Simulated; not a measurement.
# AuDy2Si4Al6, r2SCAN: a self-consistent calculation at fixed positions

Program: an electronic-structure code (development build), plane waves with its own PAW datasets. The cell is a crystal's, with a point defect. It was generated, and needn't be a real material.

## Input

Lengths are in Å, energies in eV and positions fractional. Keys for the starting density, mixing and convergence are left out.

```yaml
crystal:
  lattice:
    - [4.21073, -0.125272, 0.059769]
    - [-2.213854, 3.711561, 0.032919]
    - [-1.902421, 1.569059, 16.880848]
  atoms:
    - { symbol: Au, position: [0.023823, 0.014351, 0.996108] }
    - { symbol: Dy, position: [0.480909, 0.575131, 0.307076] }
    - { symbol: Si, position: [0.541452, 0.402648, 0.690419] }
    - { symbol: Si, position: [0.154562, 0.834991, 0.417234] }
    - { symbol: Si, position: [0.798316, 0.069867, 0.585517] }
    - { symbol: Si, position: [0.707564, 0.252107, 0.201169] }
    - { symbol: Dy, position: [0.291419, 0.734837, 0.793481] }
    - { symbol: Al, position: [0.657285, 0.310642, 0.044739] }
    - { symbol: Al, position: [0.342027, 0.710459, 0.948662] }
    - { symbol: Al, position: [0.038826, 0.91258, 0.147014] }
    - { symbol: Al, position: [0.973785, 0.047925, 0.85837] }
    - { symbol: Al, position: [0.82285, 0.224107, 0.439734] }
    - { symbol: Al, position: [0.197385, 0.838769, 0.546343] }
kpoints:
  mp_grid: { grid: [5, 5, 1], shift: [0.0, 0.0, 0.5] }
magnetization:
  spin_polarized: false
scf:
  occupations: { method: fermi_dirac, width: 0.037 }
  lower_state_search: standard
hamiltonian:
  pseudopotentials: { kind: paw }
  xc: r2scan
basis:
  ecutwfc: 500
```

## Result

- Free energy: -40186.5724 eV per cell, -3091.2748 eV per atom (its zero depends on the PAW datasets)
- Energy extrapolated to zero smearing: -40186.4919 eV per cell
- Valence electrons: 93
- k-points at the start of the run: 13
- Spin: not polarised

Electrons near each atom are the smooth valence density's integral over a sphere (radii in Å: Au 1.40, Dy 1.40, Si 1.40, Al 1.40). The spheres may overlap, only waves up to 11 Å⁻¹ are summed, and the values aren't ionic charges.

| Atom | Electrons |
|---|---|
| Au 1 | 18.41 |
| Dy 2 | 17.83 |
| Si 3 | 2.91 |
| Si 4 | 3.77 |
| Si 5 | 3.38 |
| Si 6 | 3.41 |
| Dy 7 | 18.13 |
| Al 8 | 2.29 |
| Al 9 | 2.41 |
| Al 10 | 2.11 |
| Al 11 | 2.51 |
| Al 12 | 2.36 |
| Al 13 | 2.41 |

Long-wave Fourier components of the smooth valence density, as its integral over the cell times exp(-iG·r), in electrons:

| h k l | d, Å | Re | Im |
|---|---|---|---|
| 0 0 1 | 16.877 | 13.8 | 0.79 |
| 0 0 2 | 8.438 | -7.41 | 19.0 |
| 0 0 3 | 5.626 | 15.9 | -1.78 |
| 0 0 4 | 4.219 | 21.6 | -22.9 |
| 1 -1 -1 | 3.727 | 6.30 | 18.7 |
| 1 -1 0 | 3.704 | 9.29 | 10.0 |
| 0 1 0 | 3.624 | 2.37 | 17.6 |
| 0 1 1 | 3.623 | 8.08 | 9.94 |
| 1 -1 -2 | 3.578 | 22.2 | -11.0 |
| 1 0 0 | 3.552 | -3.59 | -15.2 |
| 1 -1 1 | 3.518 | 7.45 | -22.3 |
| 1 0 -1 | 3.495 | 3.82 | -13.3 |
| 0 1 -1 | 3.468 | 22.9 | -10.3 |
| 0 1 2 | 3.467 | 11.2 | -23.2 |

This state isn't known to be the ground state.
